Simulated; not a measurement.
# Ir2Na4O4, a composed functional: a self-consistent calculation at fixed positions

Program: an electronic-structure code (development build), plane waves with its own PAW datasets. The cell is a known structure type with other elements put in, then strained and with its atoms displaced. It was generated, and needn't be a real material.

## Input

Lengths are in Å, energies in eV and positions fractional. Keys for the starting density, mixing and convergence are left out.

```yaml
crystal:
  lattice:
    - [2.948263, -0.004956, -0.005392]
    - [1.483042, -5.298453, 0.003118]
    - [0.01583, 0.009495, -8.590682]
  atoms:
    - { symbol: Ir, position: [0.109862, 0.760849, 0.993407] }
    - { symbol: Ir, position: [0.856933, 0.244035, 0.502585] }
    - { symbol: Na, position: [0.375011, 0.214877, 0.144955] }
    - { symbol: Na, position: [0.597056, 0.781815, 0.646858] }
    - { symbol: Na, position: [0.159059, 0.698103, 0.3213] }
    - { symbol: Na, position: [0.891682, 0.275321, 0.83531] }
    - { symbol: O, position: [0.48688, 0.042287, 0.396389] }
    - { symbol: O, position: [0.515152, 0.944245, 0.904774] }
    - { symbol: O, position: [0.265035, 0.43787, 0.592924] }
    - { symbol: O, position: [0.720372, 0.552502, 0.091342] }
kpoints:
  mp_grid: { grid: [6, 4, 2], shift: [0.0, 0.5, 0.5] }
magnetization:
  spin_polarized: false
scf:
  occupations: { method: fermi_dirac }
  lower_state_search: "off"
hamiltonian:
  pseudopotentials: { kind: paw }
  xc:
    exchange: { pbe: { weight: 1.0, kappa: 0.562, mu: 0.2351 } }
    correlation: pbe
basis:
  ecutwfc: 420
```

## Result

- Free energy: -32105.2356 eV per cell, -3210.5236 eV per atom (its zero depends on the PAW datasets)
- Energy extrapolated to zero smearing: -32105.0929 eV per cell
- Valence electrons: 94
- k-points at the start of the run: 24
- Spin: not polarised

Electrons near each atom are the smooth valence density's integral over a sphere (radii in Å: Ir 1.40, Na 1.40, O 0.95). The spheres may overlap, only waves up to 11 Å⁻¹ are summed, and the values aren't ionic charges.

| Atom | Electrons |
|---|---|
| Ir 1 | 16.54 |
| Ir 2 | 16.42 |
| Na 3 | 8.43 |
| Na 4 | 8.40 |
| Na 5 | 8.37 |
| Na 6 | 8.40 |
| O 7 | 5.68 |
| O 8 | 5.79 |
| O 9 | 5.74 |
| O 10 | 5.69 |

Long-wave Fourier components of the smooth valence density, as its integral over the cell times exp(-iG·r), in electrons:

| h k l | d, Å | Re | Im |
|---|---|---|---|
| 0 0 1 | 8.591 | 0.94 | 0.40 |
| 0 1 0 | 5.296 | 1.22 | -0.16 |
| 0 1 -1 | 4.513 | -0.17 | 15.2 |
| 0 1 1 | 4.504 | 1.85 | 16.8 |
| 0 0 2 | 4.295 | 20.9 | -1.12 |
| 0 1 -2 | 3.340 | 2.54 | -12.0 |
| 0 1 2 | 3.332 | 0.61 | 10.2 |
| 0 0 3 | 2.864 | 0.65 | 3.30 |
| 1 1 0 | 2.843 | 0.97 | -0.74 |
| 1 0 0 | 2.838 | 2.08 | -0.89 |
| 1 1 1 | 2.701 | 10.6 | 3.37 |
| 1 0 1 | 2.698 | -8.12 | -4.57 |
| 1 1 -1 | 2.696 | -13.0 | 3.43 |
| 1 0 -1 | 2.691 | 12.7 | -7.18 |

This state isn't known to be the ground state.
